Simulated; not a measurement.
# Ga4Sc2, HSE06: a self-consistent calculation at fixed positions

Program: an electronic-structure code (development build), plane waves with its own PAW datasets. The cell is strained, with displaced atoms. It was generated, and needn't be a real material.

## Input

Lengths are in Å, energies in eV and positions fractional. Keys for the starting density, mixing and convergence are left out.

```yaml
crystal:
  lattice:
    - [-2.058472, 3.266963, 3.919857]
    - [4.10181, -0.001107, -0.006991]
    - [2.056703, 3.267592, -3.921308]
  atoms:
    - { symbol: Ga, position: [0.234225, 0.174047, 0.878042] }
    - { symbol: Ga, position: [0.633702, 0.195211, 0.283856] }
    - { symbol: Ga, position: [0.823091, 0.874998, 0.12042] }
    - { symbol: Ga, position: [0.392139, 0.843844, 0.69627] }
    - { symbol: Sc, position: [0.816256, 0.546255, 0.706899] }
    - { symbol: Sc, position: [0.190274, 0.453883, 0.317608] }
kpoints:
  mp_grid: { grid: [2, 3, 2], shift: [0, 0, 0] }
magnetization:
  spin_polarized: false
scf:
  occupations: { method: gaussian, width: 0.1493 }
hamiltonian:
  pseudopotentials: { kind: paw }
  xc: hse06
basis:
  ecutwfc: 420
```

## Result

The hybrid ran on the mesh above. Its free energy and density were then corrected to a 4×5×4 mesh, by adding the change that a PBE run showed between the two meshes.

- Free energy: -19409.2376 eV per cell, -3234.8729 eV per atom (its zero depends on the PAW datasets)
- Valence electrons: 74
- k-points at the start of the run: 8
- Spin: not polarised

Electrons near each atom are the smooth valence density's integral over a sphere (radii in Å: Ga 1.40, Sc 1.40). The spheres may overlap, only waves up to 11 Å⁻¹ are summed, and the values aren't ionic charges.

| Atom | Electrons |
|---|---|
| Ga 1 | 12.30 |
| Ga 2 | 12.28 |
| Ga 3 | 12.29 |
| Ga 4 | 12.29 |
| Sc 5 | 9.46 |
| Sc 6 | 9.51 |

Long-wave Fourier components of the smooth valence density, as its integral over the cell times exp(-iG·r), in electrons:

| h k l | d, Å | Re | Im |
|---|---|---|---|
| 0 0 1 | 5.019 | 4.17 | 0.16 |
| 1 0 0 | 5.017 | -3.36 | 0.08 |
| 1 0 -1 | 3.917 | -7.74 | 3.80 |
| 1 -1 -1 | 3.639 | 7.46 | -1.27 |
| 0 1 0 | 3.629 | 6.73 | -2.94 |
| 1 -1 0 | 3.475 | -1.54 | -1.21 |
| 0 1 1 | 3.473 | 0.70 | -1.77 |
| 1 0 1 | 3.267 | 19.2 | -1.87 |
| 2 -1 -1 | 2.603 | -18.1 | 2.06 |
| 1 -1 -2 | 2.603 | 13.2 | 0.36 |
| 0 1 -1 | 2.596 | 16.5 | -1.44 |
| 1 1 0 | 2.595 | -11.9 | 2.53 |
| 0 0 2 | 2.510 | -21.0 | -0.50 |
| 2 0 0 | 2.509 | -19.5 | 5.06 |

This state isn't known to be the ground state.
